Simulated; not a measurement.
# Bi2Nb2Br2S4, a composed functional: a self-consistent calculation at fixed positions

Program: an electronic-structure code (development build), plane waves with its own PAW datasets. The cell is a known structure type with other elements put in, at an estimated volume. It was generated, and needn't be a real material.

## Input

Lengths are in Å, energies in eV and positions fractional. Keys for the starting density, mixing and convergence are left out.

```yaml
crystal:
  lattice:
    - [0.0, 3.92911939, 0.0]
    - [6.35446031, -1.96455969, 0.0]
    - [0.17527253, 0.0, -9.38437739]
  atoms:
    - { symbol: Bi, position: [0.28313, 0.56626, 0.30409] }
    - { symbol: Bi, position: [0.71687, 0.43374, 0.69591] }
    - { symbol: Nb, position: [0.0, 0.0, 0.5] }
    - { symbol: Nb, position: [0.0, 0.0, 0.0] }
    - { symbol: Br, position: [0.63792, 0.27584, 0.0724] }
    - { symbol: Br, position: [0.36208, 0.72416, 0.9276] }
    - { symbol: S, position: [0.9196, 0.8392, 0.2559] }
    - { symbol: S, position: [0.0804, 0.1608, 0.7441] }
    - { symbol: S, position: [0.3567, 0.7134, 0.5534] }
    - { symbol: S, position: [0.6433, 0.2866, 0.4466] }
kpoints:
  mp_grid: { grid: [5, 3, 2], shift: [0.5, 0.5, 0.5] }
magnetization:
  spin_polarized: false
scf:
  occupations: { method: fermi_dirac }
  lower_state_search: "off"
hamiltonian:
  pseudopotentials: { kind: paw }
  xc: { exchange: r2scan, correlation: pbe }
basis:
  ecutwfc: 500
```

## Result

- Free energy: -43157.8662 eV per cell, -4315.7866 eV per atom (its zero depends on the PAW datasets)
- Energy extrapolated to zero smearing: -43157.7008 eV per cell
- Valence electrons: 94
- k-points at the start of the run: 15
- Spin: not polarised

Electrons near each atom are the smooth valence density's integral over a sphere (radii in Å: Bi 1.40, Nb 1.40, Br 1.40, S 1.32). The spheres may overlap, only waves up to 11 Å⁻¹ are summed, and the values aren't ionic charges.

| Atom | Electrons |
|---|---|
| Bi 1 | 12.70 |
| Bi 2 | 12.70 |
| Nb 3 | 11.13 |
| Nb 4 | 11.12 |
| Br 5 | 6.17 |
| Br 6 | 6.17 |
| S 7 | 5.48 |
| S 8 | 5.48 |
| S 9 | 5.43 |
| S 10 | 5.43 |

Long-wave Fourier components of the smooth valence density, as its integral over the cell times exp(-iG·r), in electrons:

| h k l | d, Å | Re | Im |
|---|---|---|---|
| 0 0 1 | 9.384 | -8.53 | 0.00 |
| 0 1 0 | 6.353 | 0.15 | 0.00 |
| 0 1 1 | 5.307 | 16.6 | 0.00 |
| 0 1 -1 | 5.216 | -1.78 | 0.00 |
| 0 0 2 | 4.692 | 6.17 | 0.00 |
| 0 1 2 | 3.809 | 17.2 | 0.00 |
| 1 0 0 | 3.754 | 9.38 | 0.00 |
| 1 -1 0 | 3.754 | 9.39 | 0.00 |
| 0 1 -2 | 3.741 | 31.4 | 0.00 |
| 1 0 1 | 3.492 | -8.71 | 0.00 |
| 1 -1 -1 | 3.492 | -8.71 | 0.00 |
| 1 -1 1 | 3.479 | 9.91 | 0.00 |
| 1 0 -1 | 3.479 | 9.91 | 0.00 |
| 0 2 0 | 3.177 | 11.8 | 0.00 |

This state isn't known to be the ground state.
